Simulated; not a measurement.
# Ca2H2Br2, r2SCAN with spin-orbit coupling: a self-consistent calculation at fixed positions

Program: an electronic-structure code (development build), plane waves with its own PAW datasets. The cell matches entry 9009166 of the Crystallography Open Database, at 1.001 times its volume per atom.

## Input

Lengths are in Å, energies in eV and positions fractional. Keys for the starting density, mixing and convergence are left out.

```yaml
crystal:
  lattice:
    - [3.859363, 0.0, 0.0]
    - [0.0, 3.859363, 0.0]
    - [0.0, 0.0, 7.913794]
  atoms:
    - { symbol: Ca, position: [0.0, 0.5, 0.14] }
    - { symbol: Ca, position: [0.5, 0.0, 0.86] }
    - { symbol: H, position: [0.0, 0.0, 0.0] }
    - { symbol: H, position: [0.5, 0.5, 0.0] }
    - { symbol: Br, position: [0.0, 0.5, 0.67] }
    - { symbol: Br, position: [0.5, 0.0, 0.33] }
kpoints:
  mp_grid: { grid: [5, 5, 3], shift: [0.0, 0.0, 0.0] }
magnetization:
  noncollinear: true
  spin_orbit: true
scf:
  occupations: { method: fermi_dirac }
hamiltonian:
  pseudopotentials: { kind: paw_fr }
  xc: r2scan
basis:
  ecutwfc: 500
```

## Result

- Free energy: -9261.8793 eV per cell, -1543.6466 eV per atom (its zero depends on the PAW datasets)
- Energy extrapolated to zero smearing: -9261.8793 eV per cell
- Valence electrons: 36
- k-points at the start of the run: 12
- Spin: spinor wavefunctions, with every site's spin moment under 0.01 μB

Electrons near each atom are the smooth valence density's integral over a sphere (radii in Å: Ca 1.40, H 0.66, Br 1.40). The spheres may overlap, only waves up to 11 Å⁻¹ are summed, and the values aren't ionic charges.

| Atom | Electrons |
|---|---|
| Ca 1 | 8.43 |
| Ca 2 | 8.43 |
| H 3 | 0.71 |
| H 4 | 0.71 |
| Br 5 | 6.12 |
| Br 6 | 6.12 |

Long-wave Fourier components of the smooth valence density, as its integral over the cell times exp(-iG·r), in electrons:

| h k l | d, Å | Re | Im |
|---|---|---|---|
| 0 0 1 | 7.914 | 7.30 | 0.00 |
| 0 0 2 | 3.957 | -5.23 | 0.00 |
| 0 1 1 | 3.469 | 0.00 | 3.11 |
| 0 1 -1 | 3.469 | 0.00 | -3.11 |
| 1 0 1 | 3.469 | 0.00 | -3.11 |
| 1 0 -1 | 3.469 | 0.00 | 3.11 |
| 0 1 2 | 2.763 | 0.00 | 14.4 |
| 0 1 -2 | 2.763 | 0.00 | -14.4 |
| 1 0 2 | 2.763 | 0.00 | -14.4 |
| 1 0 -2 | 2.763 | 0.00 | 14.4 |
| 1 1 0 | 2.729 | -13.4 | 0.00 |
| 1 -1 0 | 2.729 | -13.4 | 0.00 |
| 0 0 3 | 2.638 | -3.06 | 0.00 |
| 1 1 1 | 2.580 | -2.85 | 0.00 |

This state isn't known to be the ground state.
